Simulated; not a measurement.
# BaEr2NiO5, r2SCAN: a self-consistent calculation at fixed positions

Program: an electronic-structure code (development build), plane waves with its own PAW datasets. The cell is a known structure type with other elements put in, then strained and with its atoms displaced. It was generated, and needn't be a real material.

## Input

Lengths are in Å, energies in eV and positions fractional. Keys for the starting density, mixing and convergence are left out.

```yaml
crystal:
  lattice:
    - [0.071647, 5.709593, 0.065633]
    - [3.714409, 0.046365, 0.043072]
    - [1.827157, 2.813023, -5.549685]
  atoms:
    - { symbol: Ba, position: [0.020085, 0.920208, 0.004904] }
    - { symbol: Er, position: [0.738531, 0.210775, 0.599611] }
    - { symbol: Er, position: [0.301719, 0.743551, 0.44223] }
    - { symbol: Ni, position: [0.503077, 0.508439, 0.976122] }
    - { symbol: O, position: [0.503006, 0.935938, 0.000392] }
    - { symbol: O, position: [0.122082, 0.371989, 0.3122] }
    - { symbol: O, position: [0.615387, 0.340192, 0.276524] }
    - { symbol: O, position: [0.882159, 0.705152, 0.698427] }
    - { symbol: O, position: [0.411879, 0.657191, 0.731003] }
kpoints:
  mp_grid: { grid: [4, 5, 3], shift: [0.0, 0.0, 0.0] }
magnetization:
  spin_polarized: true
scf:
  occupations: { method: tetrahedron }
hamiltonian:
  pseudopotentials: { kind: paw }
  xc: r2scan
basis:
  ecutwfc: 500
```

## Result

- Free energy: -38863.5380 eV per cell, -4318.1709 eV per atom (its zero depends on the PAW datasets)
- Valence electrons: 102
- k-points at the start of the run: 31
- Spin: collinear
- Total spin moment of the cell: about 2.0 μB

Electrons near each atom are the smooth valence density's integral over a sphere (radii in Å: Ba 1.40, Er 1.40, Ni 1.38, O 0.95). The spheres may overlap, only waves up to 11 Å⁻¹ are summed, and the values aren't ionic charges. The spin moments are the program's own, from other spheres that don't overlap.

| Atom | Electrons | Spin moment, μB |
|---|---|---|
| Ba 1 | 7.44 | 0.00 |
| Er 2 | 20.17 | 2.92 |
| Er 3 | 19.99 | -2.91 |
| Ni 4 | 18.87 | 1.43 |
| O 5 | 5.94 | 0.09 |
| O 6 | 5.74 | 0.06 |
| O 7 | 5.66 | 0.04 |
| O 8 | 5.80 | 0.07 |
| O 9 | 5.81 | 0.07 |

Long-wave Fourier components of the smooth valence density, as its integral over the cell times exp(-iG·r), in electrons:

| h k l | d, Å | Re | Im |
|---|---|---|---|
| 0 0 1 | 5.602 | -9.72 | 6.65 |
| 1 0 0 | 5.133 | -23.1 | 1.21 |
| 1 0 1 | 5.039 | -27.5 | -0.66 |
| 0 1 0 | 3.549 | -12.9 | 6.50 |
| 0 1 1 | 3.500 | -7.33 | 4.56 |
| 1 0 -1 | 3.158 | 3.60 | 2.51 |
| 1 1 1 | 3.148 | -13.7 | 3.58 |
| 1 0 2 | 3.093 | 9.80 | -12.9 |
| 1 -1 0 | 3.078 | -14.5 | 8.51 |
| 2 0 1 | 2.854 | 29.1 | -7.77 |
| 0 0 2 | 2.801 | 19.5 | 0.59 |
| 1 1 0 | 2.782 | 38.0 | 0.47 |
| 1 1 2 | 2.708 | 30.2 | -4.34 |
| 1 -1 1 | 2.705 | 32.5 | -4.91 |

A later search on this cell and these settings reached a state 1.3 meV per atom lower, so the state above isn't the ground state. An open f shell has many self-consistent states, and a run often ends in a higher one.
